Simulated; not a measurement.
# Sc2Ag2, PBEsol with spin-orbit coupling: a self-consistent calculation at fixed positions

Program: an electronic-structure code (development build), plane waves with its own PAW datasets. The cell is strained, with displaced atoms. It was generated, and needn't be a real material.

## Input

Lengths are in Å, energies in eV and positions fractional. Keys for the starting density, mixing and convergence are left out.

```yaml
crystal:
  lattice:
    - [3.263335, 0.057463, -3.340792]
    - [0.021589, 3.261004, -0.035874]
    - [3.386861, -0.014284, 3.464318]
  atoms:
    - { symbol: Sc, position: [0.982893, 0.508729, 0.498703] }
    - { symbol: Sc, position: [0.497761, 0.493579, 0.007017] }
    - { symbol: Ag, position: [0.002516, 0.069208, 0.97789] }
    - { symbol: Ag, position: [0.465926, 0.972418, 0.456002] }
kpoints:
  mp_grid: { grid: [4, 6, 4], shift: [0.5, 0.5, 0.0] }
magnetization:
  noncollinear: true
  spin_orbit: true
scf:
  occupations: { method: cold, width: 0.2777 }
hamiltonian:
  pseudopotentials: { kind: paw_fr }
  xc: pbesol
basis:
  ecutwfc: 420
```

## Result

- Free energy: -19272.8572 eV per cell, -4818.2143 eV per atom (its zero depends on the PAW datasets)
- Energy extrapolated to zero smearing: -19272.8559 eV per cell
- Valence electrons: 60
- k-points at the start of the run: 48
- Spin: spinor wavefunctions, with every site's spin moment under 0.01 μB

Electrons near each atom are the smooth valence density's integral over a sphere (radii in Å: Sc 1.40, Ag 1.40). The spheres may overlap, only waves up to 11 Å⁻¹ are summed, and the values aren't ionic charges.

| Atom | Electrons |
|---|---|
| Sc 1 | 9.59 |
| Sc 2 | 9.62 |
| Ag 3 | 18.28 |
| Ag 4 | 18.29 |

Long-wave Fourier components of the smooth valence density, as its integral over the cell times exp(-iG·r), in electrons:

| h k l | d, Å | Re | Im |
|---|---|---|---|
| 0 0 1 | 4.843 | 0.45 | -2.62 |
| 1 0 0 | 4.668 | 0.32 | -2.84 |
| 1 0 -1 | 3.400 | 13.4 | -4.09 |
| 1 0 1 | 3.323 | 11.7 | 7.48 |
| 0 1 0 | 3.260 | 11.8 | -3.24 |
| 0 1 -1 | 2.712 | -1.81 | -5.99 |
| 1 1 0 | 2.704 | -0.30 | -9.41 |
| 0 1 1 | 2.698 | 0.65 | -8.67 |
| 1 -1 0 | 2.642 | -0.91 | 3.15 |
| 0 0 2 | 2.422 | 29.0 | 7.95 |
| 1 1 -1 | 2.379 | 28.6 | -3.83 |
| 1 1 1 | 2.343 | 27.3 | 3.46 |
| 2 0 0 | 2.334 | 28.8 | 5.02 |
| 1 -1 -1 | 2.328 | 29.0 | 1.27 |

This state isn't known to be the ground state.
